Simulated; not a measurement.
# Rh, PBE: a self-consistent calculation at fixed positions

Program: an electronic-structure code (development build), plane waves with its own PAW datasets. The cell is a known structure type with other elements put in, at an estimated volume. It was generated, and needn't be a real material.

## Input

Lengths are in Å, energies in eV and positions fractional. Keys for the starting density, mixing and convergence are left out.

```yaml
crystal:
  lattice:
    - [-1.504287, 1.504287, 1.504287]
    - [1.504287, -1.504287, 1.504287]
    - [1.504287, 1.504287, -1.504287]
  atoms:
    - { symbol: Rh, position: [0.0, 0.0, 0.0] }
kpoints:
  mp_grid: { grid: [8, 8, 8], shift: [0.0, 0.0, 0.0] }
magnetization:
  spin_polarized: false
scf:
  occupations: { method: fermi_dirac }
  lower_state_search: "off"
hamiltonian:
  pseudopotentials: { kind: paw }
  xc: pbe
basis:
  ecutwfc: 420
```

## Result

- Free energy: -6402.5256 eV per cell, -6402.5256 eV per atom (its zero depends on the PAW datasets)
- Energy extrapolated to zero smearing: -6402.4912 eV per cell
- Valence electrons: 17
- k-points at the start of the run: 29
- Spin: not polarised

Electrons near each atom are the smooth valence density's integral over a sphere (radii in Å: Rh 1.40). The spheres may overlap, only waves up to 11 Å⁻¹ are summed, and the values aren't ionic charges.

| Atom | Electrons |
|---|---|
| Rh 1 | 16.48 |

Long-wave Fourier components of the smooth valence density, as its integral over the cell times exp(-iG·r), in electrons:

| h k l | d, Å | Re | Im |
|---|---|---|---|
| 0 0 1 | 2.127 | 7.28 | 0.00 |
| 0 1 0 | 2.127 | 7.28 | 0.00 |
| 0 1 -1 | 2.127 | 7.28 | 0.00 |
| 1 0 0 | 2.127 | 7.28 | 0.00 |
| 1 0 -1 | 2.127 | 7.28 | 0.00 |
| 1 -1 0 | 2.127 | 7.28 | 0.00 |
| 1 1 -1 | 1.504 | 3.85 | 0.00 |
| 1 -1 1 | 1.504 | 3.85 | 0.00 |
| 1 -1 -1 | 1.504 | 3.85 | 0.00 |
| 0 1 1 | 1.228 | 2.06 | 0.00 |
| 0 1 -2 | 1.228 | 2.06 | 0.00 |
| 0 2 -1 | 1.228 | 2.06 | 0.00 |
| 1 0 1 | 1.228 | 2.06 | 0.00 |
| 1 1 0 | 1.228 | 2.06 | 0.00 |

This state isn't known to be the ground state.
